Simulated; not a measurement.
# Br8Pa2, r2SCAN: a self-consistent calculation at fixed positions

Program: an electronic-structure code (development build), plane waves with its own PAW datasets. The cell matches entry 1527192 of the Crystallography Open Database, at 0.996 times its volume per atom.

## Input

Lengths are in Å, energies in eV and positions fractional. Keys for the starting density, mixing and convergence are left out.

```yaml
crystal:
  lattice:
    - [-4.405903, 4.405903, 3.973002]
    - [4.405903, -4.405903, 3.973002]
    - [4.405903, 4.405903, -3.973002]
  atoms:
    - { symbol: Br, position: [0.361, 0.804, 0.557] }
    - { symbol: Br, position: [0.804, 0.747, 0.443] }
    - { symbol: Br, position: [0.747, 0.804, 0.943] }
    - { symbol: Br, position: [0.804, 0.361, 0.057] }
    - { symbol: Br, position: [0.639, 0.196, 0.443] }
    - { symbol: Br, position: [0.196, 0.639, 0.943] }
    - { symbol: Br, position: [0.253, 0.196, 0.057] }
    - { symbol: Br, position: [0.196, 0.253, 0.557] }
    - { symbol: Pa, position: [0.125, 0.875, 0.25] }
    - { symbol: Pa, position: [0.875, 0.125, 0.75] }
kpoints:
  mp_grid: { grid: [3, 3, 3], shift: [0.0, 0.0, 0.0] }
magnetization:
  spin_polarized: false
scf:
  occupations: { method: fermi_dirac, width: 0.0112 }
  lower_state_search: "off"
hamiltonian:
  pseudopotentials: { kind: paw }
  xc: r2scan
basis:
  ecutwfc: 500
```

## Result

- Free energy: -49673.8210 eV per cell, -4967.3821 eV per atom (its zero depends on the PAW datasets)
- Energy extrapolated to zero smearing: -49673.8170 eV per cell
- Valence electrons: 82
- k-points at the start of the run: 6
- Spin: not polarised

Electrons near each atom are the smooth valence density's integral over a sphere (radii in Å: Br 1.40, Pa 1.40). The spheres may overlap, only waves up to 11 Å⁻¹ are summed, and the values aren't ionic charges.

| Atom | Electrons |
|---|---|
| Br 1 | 6.17 |
| Br 2 | 6.17 |
| Br 3 | 6.17 |
| Br 4 | 6.17 |
| Br 5 | 6.17 |
| Br 6 | 6.17 |
| Br 7 | 6.17 |
| Br 8 | 6.17 |
| Pa 9 | 9.63 |
| Pa 10 | 9.63 |

Long-wave Fourier components of the smooth valence density, as its integral over the cell times exp(-iG·r), in electrons:

| h k l | d, Å | Re | Im |
|---|---|---|---|
| 0 1 0 | 5.901 | 13.4 | 0.00 |
| 0 1 -1 | 5.901 | -13.4 | 0.00 |
| 1 0 0 | 5.901 | 13.4 | 0.00 |
| 1 0 -1 | 5.901 | 13.4 | 0.00 |
| 1 -1 -1 | 4.406 | 19.6 | 0.00 |
| 1 -1 1 | 4.406 | -19.6 | 0.00 |
| 2 -1 -1 | 3.530 | -0.17 | 0.00 |
| 0 1 1 | 3.530 | -0.17 | 0.00 |
| 0 1 -2 | 3.530 | 0.17 | 0.00 |
| 1 0 1 | 3.530 | 0.17 | 0.00 |
| 1 0 -2 | 3.530 | 0.17 | 0.00 |
| 1 -2 0 | 3.530 | 0.17 | 0.00 |
| 1 -2 1 | 3.530 | 0.17 | 0.00 |
| 2 -1 0 | 3.530 | 0.17 | 0.00 |

This state isn't known to be the ground state.
